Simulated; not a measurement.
# V2Cl2O2, PBE +U with spin-orbit coupling: a self-consistent calculation at fixed positions

Program: an electronic-structure code (development build), plane waves with its own PAW datasets. The cell is strained, with displaced atoms. It was generated, and needn't be a real material.

## Input

Lengths are in Å, energies in eV and positions fractional. Keys for the starting density, mixing and convergence are left out.

```yaml
crystal:
  lattice:
    - [3.776923, -0.062272, 0.026882]
    - [-0.054365, 3.230422, 0.040212]
    - [0.056252, 0.096386, 7.634266]
  atoms:
    - { symbol: V, position: [0.997414, 0.510384, 0.114471], spin: 2, spin_axis: [0.00737, 0.01262, 0.99989] }
    - { symbol: V, position: [0.501223, 0.039444, 0.890205], spin: 2, spin_axis: [0.00737, 0.01262, 0.99989] }
    - { symbol: Cl, position: [0.027273, 0.023445, 0.327627] }
    - { symbol: Cl, position: [0.48904, 0.482433, 0.686432] }
    - { symbol: O, position: [0.008823, 0.995053, 0.951419] }
    - { symbol: O, position: [0.520289, 0.476866, 0.044025] }
kpoints:
  mp_grid: { grid: [5, 6, 3], shift: [0.0, 0.0, 0.5] }
magnetization:
  noncollinear: true
  spin_orbit: true
scf:
  occupations: { method: fermi_dirac }
hamiltonian:
  pseudopotentials: { kind: paw_fr }
  xc: pbe
  hubbard:
    projectors: all-electron-ortho-atomic
    sites: [{ species: V, l: d, u_eff: 6.48 }]
basis:
  ecutwfc: 420
```

## Result

- Free energy: -9116.1967 eV per cell, -1519.3661 eV per atom (its zero depends on the PAW datasets)
- Energy extrapolated to zero smearing: -9116.1967 eV per cell
- Valence electrons: 52
- k-points at the start of the run: 90
- Spin: spinor wavefunctions
- Total spin moment of the cell: about (-1.3, -3.7, 0.6) μB

Electrons near each atom are the smooth valence density's integral over a sphere (radii in Å: V 1.40, Cl 1.28, O 0.95). The spheres may overlap, only waves up to 11 Å⁻¹ are summed, and the values aren't ionic charges. The spin moments are the program's own, under a smooth weight round each atom that overlaps its neighbours', so an atom can show some of a neighbour's spin and they needn't add up to the total.

| Atom | Electrons | Spin moment (x, y, z), μB |
|---|---|---|
| V 1 | 12.77 | -0.56, -1.63, 0.25 |
| V 2 | 13.13 | -0.55, -1.59, 0.26 |
| Cl 3 | 6.37 | -0.02, -0.04, 0.01 |
| Cl 4 | 6.44 | -0.03, -0.07, 0.01 |
| O 5 | 5.87 | -0.11, -0.30, 0.05 |
| O 6 | 5.90 | -0.12, -0.35, 0.05 |

Eigenvalues of the Hubbard occupation matrices (spin and orbital together):

- V 1 3d: 0.06 0.06 0.09 0.12 0.18 0.22 0.23 0.28 0.99 0.99
- V 2 3d: 0.06 0.07 0.10 0.12 0.21 0.22 0.25 0.27 0.99 0.99

Long-wave Fourier components of the smooth valence density, as its integral over the cell times exp(-iG·r), in electrons:

| h k l | d, Å | Re | Im |
|---|---|---|---|
| 0 0 1 | 7.632 | 23.7 | 0.15 |
| 0 0 2 | 3.816 | 5.74 | 0.70 |
| 1 0 0 | 3.775 | -0.05 | -0.50 |
| 1 0 1 | 3.404 | -0.54 | -15.2 |
| 1 0 -1 | 3.364 | -0.44 | 16.9 |
| 0 1 0 | 3.228 | -0.20 | -3.14 |
| 0 1 1 | 3.001 | 1.02 | 5.32 |
| 0 1 -1 | 2.946 | -1.58 | -7.83 |
| 1 0 2 | 2.704 | 0.63 | -5.27 |
| 1 0 -2 | 2.664 | -0.87 | 6.75 |
| 0 0 3 | 2.544 | 2.76 | -0.12 |
| 0 1 2 | 2.496 | 2.52 | 21.7 |
| 1 -1 0 | 2.495 | -1.10 | -3.92 |
| 0 1 -2 | 2.434 | -1.24 | -21.7 |

This state isn't known to be the ground state.
